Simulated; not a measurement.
# Ni3FeN, r2SCAN: a self-consistent calculation at fixed positions

Program: an electronic-structure code (development build), plane waves with its own PAW datasets. The cell is a known structure type with other elements put in, at an estimated volume. It was generated, and needn't be a real material.

## Input

Lengths are in Å, energies in eV and positions fractional. Keys for the starting density, mixing and convergence are left out.

```yaml
crystal:
  lattice:
    - [3.618592, 0.0, 0.0]
    - [0.0, 3.618592, 0.0]
    - [0.0, 0.0, 3.618592]
  atoms:
    - { symbol: Ni, position: [0.0, 0.5, 0.5], spin: 2.0 }
    - { symbol: Ni, position: [0.5, 0.0, 0.5], spin: 2.0 }
    - { symbol: Ni, position: [0.5, 0.5, 0.0], spin: 2.0 }
    - { symbol: Fe, position: [0.0, 0.0, 0.0], spin: 4.0 }
    - { symbol: "N", position: [0.5, 0.5, 0.5] }
kpoints:
  mp_grid: { grid: [5, 5, 5], shift: [0.5, 0.5, 0.5] }
magnetization:
  spin_polarized: true
  magnetic_field: 251.99
scf:
  occupations: { method: fermi_dirac, width: 0.0549 }
hamiltonian:
  pseudopotentials: { kind: paw }
  xc: r2scan
basis:
  ecutwfc: 500
```

## Result

- Free energy: -22406.0042 eV per cell, -4481.2008 eV per atom (its zero depends on the PAW datasets)
- Energy extrapolated to zero smearing: -22405.9785 eV per cell
- Valence electrons: 75
- k-points at the start of the run: 63 (the crystal's symmetry wasn't imposed)
- Spin: collinear
- Total spin moment of the cell: about 4.2 μB

Electrons near each atom are the smooth valence density's integral over a sphere (radii in Å: Ni 1.38, Fe 1.40, N 1.02). The spheres may overlap, only waves up to 11 Å⁻¹ are summed, and the values aren't ionic charges. The spin moments are the program's own, from other spheres that don't overlap.

| Atom | Electrons | Spin moment, μB |
|---|---|---|
| Ni 1 | 18.86 | 0.32 |
| Ni 2 | 18.86 | 0.32 |
| Ni 3 | 18.86 | 0.34 |
| Fe 4 | 15.71 | 3.25 |
| N 5 | 5.50 | 0.02 |

Long-wave Fourier components of the smooth valence density, as its integral over the cell times exp(-iG·r), in electrons:

| h k l | d, Å | Re | Im |
|---|---|---|---|
| 0 0 1 | 3.619 | -5.97 | 0.00 |
| 0 1 0 | 3.619 | -5.97 | 0.00 |
| 1 0 0 | 3.619 | -5.97 | 0.00 |
| 0 1 1 | 2.559 | 0.59 | 0.00 |
| 0 1 -1 | 2.559 | 0.59 | 0.00 |
| 1 0 1 | 2.559 | 0.59 | 0.00 |
| 1 0 -1 | 2.559 | 0.59 | 0.00 |
| 1 1 0 | 2.559 | 0.57 | 0.00 |
| 1 -1 0 | 2.559 | 0.61 | 0.00 |
| 1 1 1 | 2.089 | 39.0 | 0.00 |
| 1 1 -1 | 2.089 | 39.0 | 0.00 |
| 1 -1 1 | 2.089 | 39.1 | 0.00 |
| 1 -1 -1 | 2.089 | 39.1 | 0.00 |
| 0 0 2 | 1.809 | 38.1 | 0.00 |

This state isn't known to be the ground state.
